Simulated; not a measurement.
# Cs2O2Ni, PBE with spin-orbit coupling: a self-consistent calculation at fixed positions

Program: an electronic-structure code (development build), plane waves with its own PAW datasets. The cell is a known structure type with other elements put in, then strained and with its atoms displaced. It was generated, and needn't be a real material.

## Input

Lengths are in Å, energies in eV and positions fractional. Keys for the starting density, mixing and convergence are left out.

```yaml
crystal:
  lattice:
    - [7.0e-06, 4.332173, -0.000759]
    - [4.35192, 7.0e-06, -0.010924]
    - [2.193199, 2.167288, -6.934857]
  atoms:
    - { symbol: Cs, position: [0.304986, 0.359119, 0.314119] }
    - { symbol: Cs, position: [0.673555, 0.589593, 0.711731] }
    - { symbol: O, position: [0.158927, 0.155646, 0.720076] }
    - { symbol: O, position: [0.808167, 0.8243, 0.265334] }
    - { symbol: Ni, position: [0.001399, 0.015866, 0.009269] }
kpoints:
  mp_grid: { grid: [4, 4, 3], shift: [0.5, 0.5, 0.5] }
magnetization:
  noncollinear: true
  spin_orbit: true
scf:
  occupations: { method: fermi_dirac }
hamiltonian:
  pseudopotentials: { kind: paw_fr }
  xc: pbe
basis:
  ecutwfc: 420
```

## Result

- Free energy: -18324.0449 eV per cell, -3664.8090 eV per atom (its zero depends on the PAW datasets)
- Energy extrapolated to zero smearing: -18323.9143 eV per cell
- Valence electrons: 48
- k-points at the start of the run: 24
- Spin: spinor wavefunctions, with every site's spin moment under 0.01 μB

Electrons near each atom are the smooth valence density's integral over a sphere (radii in Å: Cs 1.40, O 0.95, Ni 1.38). The spheres may overlap, only waves up to 11 Å⁻¹ are summed, and the values aren't ionic charges.

| Atom | Electrons |
|---|---|
| Cs 1 | 6.72 |
| Cs 2 | 6.72 |
| O 3 | 5.48 |
| O 4 | 5.51 |
| Ni 5 | 17.62 |

Long-wave Fourier components of the smooth valence density, as its integral over the cell times exp(-iG·r), in electrons:

| h k l | d, Å | Re | Im |
|---|---|---|---|
| 0 0 1 | 6.929 | 10.7 | -0.67 |
| 0 1 1 | 4.158 | 19.5 | -1.80 |
| 0 1 0 | 4.146 | 13.3 | -2.38 |
| 1 0 1 | 4.135 | 16.5 | 0.38 |
| 1 0 0 | 4.134 | 16.1 | 0.07 |
| 0 0 2 | 3.465 | -1.31 | -1.56 |
| 0 1 2 | 3.175 | 13.5 | -4.04 |
| 1 0 2 | 3.160 | 13.2 | -3.50 |
| 0 1 -1 | 3.160 | 10.8 | 0.64 |
| 1 0 -1 | 3.159 | 11.6 | 1.16 |
| 1 1 1 | 3.070 | 27.8 | 0.42 |
| 1 -1 0 | 3.070 | 28.4 | 1.08 |
| 1 1 2 | 2.811 | 13.3 | -2.41 |
| 1 -1 -1 | 2.810 | 7.58 | 1.99 |

A later search on this cell and these settings reached a state 91 meV per atom lower, so the state above isn't the ground state.
